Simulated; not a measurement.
# Si4, PBE: a self-consistent calculation at fixed positions

Program: an electronic-structure code (development build), plane waves with its own PAW datasets. The cell is a known structure type with other elements put in, then strained and with its atoms displaced. It was generated, and needn't be a real material.

## Input

Lengths are in Å, energies in eV and positions fractional. Keys for the starting density, mixing and convergence are left out.

```yaml
crystal:
  lattice:
    - [5.026457, 5.938297, -0.013307]
    - [4.865911, -5.799475, 0.058359]
    - [1.28437, 0.052185, -5.530136]
  atoms:
    - { symbol: Si, position: [0.369464, 0.624461, 0.754499] }
    - { symbol: Si, position: [0.639071, 0.381975, 0.241458] }
    - { symbol: Si, position: [0.991159, 0.988198, 0.999514] }
    - { symbol: Si, position: [0.002925, 0.99203, 0.486629] }
kpoints:
  mp_grid: { grid: [3, 3, 3], shift: [0.0, 0.5, 0.5] }
magnetization:
  spin_polarized: false
scf:
  occupations: { method: fermi_dirac }
  lower_state_search: "off"
hamiltonian:
  pseudopotentials: { kind: paw }
  xc: pbe
basis:
  ecutwfc: 420
```

## Result

- Free energy: -2529.9627 eV per cell, -632.4907 eV per atom (its zero depends on the PAW datasets)
- Energy extrapolated to zero smearing: -2529.7973 eV per cell
- Valence electrons: 16
- k-points at the start of the run: 14
- Spin: not polarised

Electrons near each atom are the smooth valence density's integral over a sphere (radii in Å: Si 1.40). The spheres may overlap, only waves up to 11 Å⁻¹ are summed, and the values aren't ionic charges.

| Atom | Electrons |
|---|---|
| Si 1 | 2.46 |
| Si 2 | 2.45 |
| Si 3 | 2.62 |
| Si 4 | 2.62 |

Long-wave Fourier components of the smooth valence density, as its integral over the cell times exp(-iG·r), in electrons:

| h k l | d, Å | Re | Im |
|---|---|---|---|
| 1 0 0 | 7.541 | 2.21 | 0.24 |
| 0 1 0 | 7.363 | 1.79 | 0.49 |
| 1 -1 0 | 5.867 | 5.41 | -0.25 |
| 0 0 1 | 5.536 | 0.23 | -0.24 |
| 1 0 1 | 4.906 | 3.24 | -0.09 |
| 1 1 0 | 4.822 | 9.19 | 0.16 |
| 0 1 1 | 4.813 | -3.12 | -0.12 |
| 1 0 -1 | 4.120 | -2.78 | 0.40 |
| 0 1 -1 | 4.117 | 2.38 | 0.12 |
| 1 1 1 | 4.115 | -0.16 | 0.01 |
| 1 -1 1 | 4.051 | -3.39 | -0.10 |
| 1 -1 -1 | 4.002 | 3.32 | 0.17 |
| 2 0 0 | 3.770 | 2.92 | 0.15 |
| 0 2 0 | 3.682 | 3.30 | 0.38 |

This state isn't known to be the ground state.
